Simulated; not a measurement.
# C2Cl2O4Pb2, a composed functional: a self-consistent calculation at fixed positions

Program: an electronic-structure code (development build), plane waves with its own PAW datasets. The cell is a slab in vacuum. It was generated, and needn't be a real material.

## Input

Lengths are in Å, energies in eV and positions fractional. Keys for the starting density, mixing and convergence are left out.

```yaml
crystal:
  lattice:
    - [4.55904, 0.0, 0.0]
    - [0.15116, -4.165187, 0.0]
    - [0.0, 0.0, 24.83526825]
  atoms:
    - { symbol: C, position: [0.418451, 0.662956, 0.38419547] }
    - { symbol: C, position: [0.690758, 0.396105, 0.38609389] }
    - { symbol: Cl, position: [0.420699, 0.358139, 0.53109372] }
    - { symbol: Cl, position: [0.951002, 0.845378, 0.61759957] }
    - { symbol: O, position: [0.422671, 0.841649, 0.42687377] }
    - { symbol: O, position: [0.235866, 0.701004, 0.34225521] }
    - { symbol: O, position: [0.703994, 0.220173, 0.34552556] }
    - { symbol: O, position: [0.868677, 0.360105, 0.42843657] }
    - { symbol: Pb, position: [0.901915, 0.838732, 0.48789289] }
    - { symbol: Pb, position: [0.468727, 0.357328, 0.65774479] }
kpoints:
  mp_grid: { grid: [4, 4, 1], shift: [0.5, 0.5, 0.0] }
magnetization:
  spin_polarized: false
scf:
  occupations: { method: fermi_dirac }
  lower_state_search: "off"
hamiltonian:
  pseudopotentials: { kind: paw }
  xc:
    exchange: { pbe: { weight: 1.0, kappa: 0.856, mu: 0.2764 } }
    correlation: { pbe: { weight: 1.0, beta: 0.0363 } }
efield:
  axis: 3
  dipole_correction: true
basis:
  ecutwfc: 420
```

## Result

- Free energy: -29056.5505 eV per cell, -2905.6551 eV per atom (its zero depends on the PAW datasets)
- Energy extrapolated to zero smearing: -29056.4399 eV per cell
- Valence electrons: 74
- k-points at the start of the run: 8
- Spin: not polarised

Electrons near each atom are the smooth valence density's integral over a sphere (radii in Å: C 1.06, Cl 1.28, O 0.95, Pb 1.40). The spheres may overlap, only waves up to 11 Å⁻¹ are summed, and the values aren't ionic charges.

| Atom | Electrons |
|---|---|
| C 1 | 4.99 |
| C 2 | 5.22 |
| Cl 3 | 6.15 |
| Cl 4 | 6.13 |
| O 5 | 5.87 |
| O 6 | 5.66 |
| O 7 | 5.82 |
| O 8 | 5.84 |
| Pb 9 | 11.71 |
| Pb 10 | 11.73 |

Long-wave Fourier components of the smooth valence density, as its integral over the cell times exp(-iG·r), in electrons:

| h k l | d, Å | Re | Im |
|---|---|---|---|
| 0 0 1 | 24.835 | -56.6 | -3.98 |
| 0 0 2 | 12.418 | 18.4 | 8.32 |
| 0 0 3 | 8.278 | 11.7 | -11.5 |
| 0 0 4 | 6.209 | -15.6 | 11.3 |
| 0 0 5 | 4.967 | -0.53 | -7.61 |
| 1 0 0 | 4.556 | -7.06 | 5.37 |
| 1 0 1 | 4.481 | 4.96 | -8.36 |
| 1 0 -1 | 4.481 | -0.35 | -2.86 |
| 1 0 2 | 4.277 | 3.24 | 7.32 |
| 1 0 -2 | 4.277 | 11.5 | 3.97 |
| 0 1 0 | 4.165 | -5.85 | 1.79 |
| 0 0 6 | 4.139 | 16.2 | 2.74 |
| 0 1 1 | 4.108 | 7.94 | -4.85 |
| 0 1 -1 | 4.108 | -2.70 | -2.85 |

This state isn't known to be the ground state.
